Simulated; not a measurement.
# I6Cs2Pt, r2SCAN: a self-consistent calculation at fixed positions

Program: an electronic-structure code (development build), plane waves with its own PAW datasets. The cell matches entry 7222608 of the Crystallography Open Database, at 1.000 times its volume per atom.

## Input

Lengths are in Å, energies in eV and positions fractional. Keys for the starting density, mixing and convergence are left out.

```yaml
crystal:
  lattice:
    - [0.0, 5.579168, 5.579168]
    - [5.579168, 0.0, 5.579168]
    - [5.579168, 5.579168, 0.0]
  atoms:
    - { symbol: I, position: [0.2392, 0.2392, 0.7608] }
    - { symbol: I, position: [0.7608, 0.7608, 0.2392] }
    - { symbol: I, position: [0.7608, 0.2392, 0.2392] }
    - { symbol: I, position: [0.2392, 0.7608, 0.7608] }
    - { symbol: I, position: [0.2392, 0.7608, 0.2392] }
    - { symbol: I, position: [0.7608, 0.2392, 0.7608] }
    - { symbol: Cs, position: [0.25, 0.25, 0.25] }
    - { symbol: Cs, position: [0.75, 0.75, 0.75] }
    - { symbol: Pt, position: [0.0, 0.0, 0.0] }
kpoints:
  mp_grid: { grid: [3, 3, 3], shift: [0.0, 0.0, 0.0] }
magnetization:
  spin_polarized: false
scf:
  occupations: { method: methfessel_paxton, width: 0.0416 }
  lower_state_search: "off"
hamiltonian:
  pseudopotentials: { kind: paw }
  xc: r2scan
basis:
  ecutwfc: 500
```

## Result

- Free energy: -69085.3510 eV per cell, -7676.1501 eV per atom (its zero depends on the PAW datasets)
- Energy extrapolated to zero smearing: -69085.3510 eV per cell
- Valence electrons: 138
- k-points at the start of the run: 4
- Spin: not polarised

Electrons near each atom are the smooth valence density's integral over a sphere (radii in Å: I 1.40, Cs 1.40, Pt 1.40). The spheres may overlap, only waves up to 11 Å⁻¹ are summed, and the values aren't ionic charges.

| Atom | Electrons |
|---|---|
| I 1 | 15.12 |
| I 2 | 15.12 |
| I 3 | 15.12 |
| I 4 | 15.12 |
| I 5 | 15.12 |
| I 6 | 15.12 |
| Cs 7 | 6.70 |
| Cs 8 | 6.70 |
| Pt 9 | 17.01 |

Long-wave Fourier components of the smooth valence density, as its integral over the cell times exp(-iG·r), in electrons:

| h k l | d, Å | Re | Im |
|---|---|---|---|
| 0 1 0 | 6.442 | 22.0 | 0.00 |
| 1 0 0 | 6.442 | 22.0 | 0.00 |
| 1 1 1 | 6.442 | 22.0 | 0.00 |
| 0 0 1 | 6.442 | 22.0 | 0.00 |
| 0 1 1 | 5.579 | 31.6 | 0.00 |
| 1 0 1 | 5.579 | 31.6 | 0.00 |
| 1 1 0 | 5.579 | 31.6 | 0.00 |
| 1 -1 0 | 3.945 | -2.10 | 0.00 |
| 0 1 -1 | 3.945 | -2.10 | 0.00 |
| 1 0 -1 | 3.945 | -2.10 | 0.00 |
| 1 1 2 | 3.945 | -2.10 | 0.00 |
| 1 2 1 | 3.945 | -2.10 | 0.00 |
| 2 1 1 | 3.945 | -2.10 | 0.00 |
| 0 2 1 | 3.364 | 10.4 | 0.00 |

This state isn't known to be the ground state.
